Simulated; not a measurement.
# Hg3Sr3O6, a composed functional: a self-consistent calculation at fixed positions

Program: an electronic-structure code (development build), plane waves with its own PAW datasets. The cell is a known structure type with other elements put in, at an estimated volume, with no exact symmetry. It was generated, and needn't be a real material.

## Input

Lengths are in Å, energies in eV and positions fractional. Keys for the starting density, mixing and convergence are left out.

```yaml
crystal:
  lattice:
    - [3.82217049, -0.00054188, -0.00294564]
    - [-1.91155423, 3.29467306, -0.00802159]
    - [-0.01459348, -0.05431334, 18.89747563]
  atoms:
    - { symbol: Hg, position: [0.374533, 0.994602, 0.66443] }
    - { symbol: Hg, position: [0.002135, 0.375279, 0.335066] }
    - { symbol: Hg, position: [0.636867, 0.639654, 0.997289] }
    - { symbol: Sr, position: [0.370942, 0.995059, 0.164853] }
    - { symbol: Sr, position: [0.986921, 0.361332, 0.835178] }
    - { symbol: Sr, position: [0.630609, 0.628645, 0.499616] }
    - { symbol: O, position: [0.629255, 0.641852, 0.10464] }
    - { symbol: O, position: [0.378333, 0.01955, 0.767804] }
    - { symbol: O, position: [0.990908, 0.374773, 0.436686] }
    - { symbol: O, position: [0.6459, 0.648349, 0.895364] }
    - { symbol: O, position: [0.008424, 0.369703, 0.230106] }
    - { symbol: O, position: [0.38111, 0.007092, 0.566084] }
kpoints:
  mp_grid: { grid: [5, 6, 1], shift: [0.0, 0.5, 0.5] }
magnetization:
  spin_polarized: false
scf:
  occupations: { method: fermi_dirac }
  lower_state_search: "off"
hamiltonian:
  pseudopotentials: { kind: paw }
  xc: { exchange: { b88: 0.55, rpw86: 0.45 }, correlation: pbe }
basis:
  ecutwfc: 420
```

## Result

- Free energy: -55753.5228 eV per cell, -4646.1269 eV per atom (its zero depends on the PAW datasets)
- Energy extrapolated to zero smearing: -55753.5228 eV per cell
- Valence electrons: 126
- k-points at the start of the run: 15
- Spin: not polarised

Electrons near each atom are the smooth valence density's integral over a sphere (radii in Å: Hg 1.40, Sr 1.40, O 0.95). The spheres may overlap, only waves up to 11 Å⁻¹ are summed, and the values aren't ionic charges.

| Atom | Electrons |
|---|---|
| Hg 1 | 19.02 |
| Hg 2 | 18.88 |
| Hg 3 | 18.82 |
| Sr 4 | 8.17 |
| Sr 5 | 8.15 |
| Sr 6 | 8.15 |
| O 7 | 5.64 |
| O 8 | 5.67 |
| O 9 | 5.70 |
| O 10 | 5.69 |
| O 11 | 5.65 |
| O 12 | 5.74 |

Long-wave Fourier components of the smooth valence density, as the integral over the cell of the density times exp(-iG·r), in electrons:

| h k l | d, Å | Re | Im |
|---|---|---|---|
| 0 0 1 | 18.897 | -0.34 | 0.38 |
| 0 0 2 | 9.449 | 0.73 | 0.31 |
| 0 0 3 | 6.299 | 16.2 | 1.01 |
| 0 0 4 | 4.724 | -2.33 | 1.32 |
| 0 0 5 | 3.779 | 1.08 | 1.05 |
| 1 -1 0 | 3.307 | -11.4 | 0.80 |
| 1 0 0 | 3.306 | -10.4 | 1.65 |
| 0 1 0 | 3.294 | -9.37 | 1.13 |
| 1 0 -1 | 3.259 | -20.6 | 40.8 |
| 1 -1 1 | 3.258 | 47.0 | 0.70 |
| 1 -1 -1 | 3.256 | 7.48 | 0.70 |
| 1 0 1 | 3.254 | -3.75 | -5.75 |
| 0 1 -1 | 3.249 | -2.50 | -5.45 |
| 0 1 1 | 3.242 | -20.9 | 41.0 |

This state isn't known to be the ground state.
